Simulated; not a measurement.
# TlBiS2, Hartree-Fock: a self-consistent calculation at fixed positions

Program: an electronic-structure code (development build), plane waves with its own PAW datasets. The cell is strained, with displaced atoms. It was generated, and needn't be a real material.

## Input

Lengths are in Å, energies in eV and positions fractional. Keys for the starting density, mixing and convergence are left out.

```yaml
crystal:
  lattice:
    - [2.10432, 3.669517, 0.011868]
    - [-2.110656, 3.673175, 0.013415]
    - [-0.000637, -2.421634, 7.515305]
  atoms:
    - { symbol: Tl, position: [0.525376, 0.497245, 0.511109] }
    - { symbol: Bi, position: [0.987104, 0.997365, 0.990364] }
    - { symbol: S, position: [0.259871, 0.251435, 0.79323] }
    - { symbol: S, position: [0.719717, 0.730635, 0.210849] }
kpoints:
  mp_grid: { grid: [3, 3, 2], shift: [0, 0, 0] }
magnetization:
  spin_polarized: false
scf:
  occupations: { method: fermi_dirac, width: 0.1435 }
hamiltonian:
  pseudopotentials: { kind: paw }
  xc: hf
basis:
  ecutwfc: 420
```

## Result

The hybrid ran on the mesh above. Its free energy and density were then corrected to a 5×5×3 mesh, by adding the change that a PBE run showed between the two meshes.

- Free energy: -25348.2137 eV per cell, -6337.0534 eV per atom (its zero depends on the PAW datasets)
- Valence electrons: 40
- k-points at the start of the run: 10
- Spin: not polarised

Electrons near each atom are the smooth valence density's integral over a sphere (radii in Å: Tl 1.40, Bi 1.40, S 1.32). The spheres may overlap, only waves up to 11 Å⁻¹ are summed, and the values aren't ionic charges.

| Atom | Electrons |
|---|---|
| Tl 1 | 11.11 |
| Bi 2 | 12.36 |
| S 3 | 5.35 |
| S 4 | 5.28 |

Long-wave Fourier components of the smooth valence density, as its integral over the cell times exp(-iG·r), in electrons:

| h k l | d, Å | Re | Im |
|---|---|---|---|
| 0 0 1 | 7.524 | 4.38 | 1.50 |
| 0 0 2 | 3.762 | 11.4 | 0.11 |
| 1 1 -1 | 3.620 | 0.49 | 0.88 |
| 0 1 0 | 3.613 | 0.48 | -0.02 |
| 1 0 0 | 3.607 | 0.13 | 1.96 |
| 1 1 0 | 3.498 | 10.2 | -1.05 |
| 0 1 -1 | 3.476 | 10.2 | -0.14 |
| 1 0 -1 | 3.472 | 10.2 | -1.02 |
| 0 1 1 | 3.075 | 20.4 | 0.49 |
| 1 0 1 | 3.070 | 20.0 | -0.22 |
| 1 1 -2 | 3.068 | 20.3 | 0.60 |
| 1 1 1 | 2.858 | -1.26 | 2.31 |
| 0 1 -2 | 2.837 | -1.26 | -1.96 |
| 1 0 -2 | 2.836 | -1.04 | -0.34 |

This state isn't known to be the ground state.
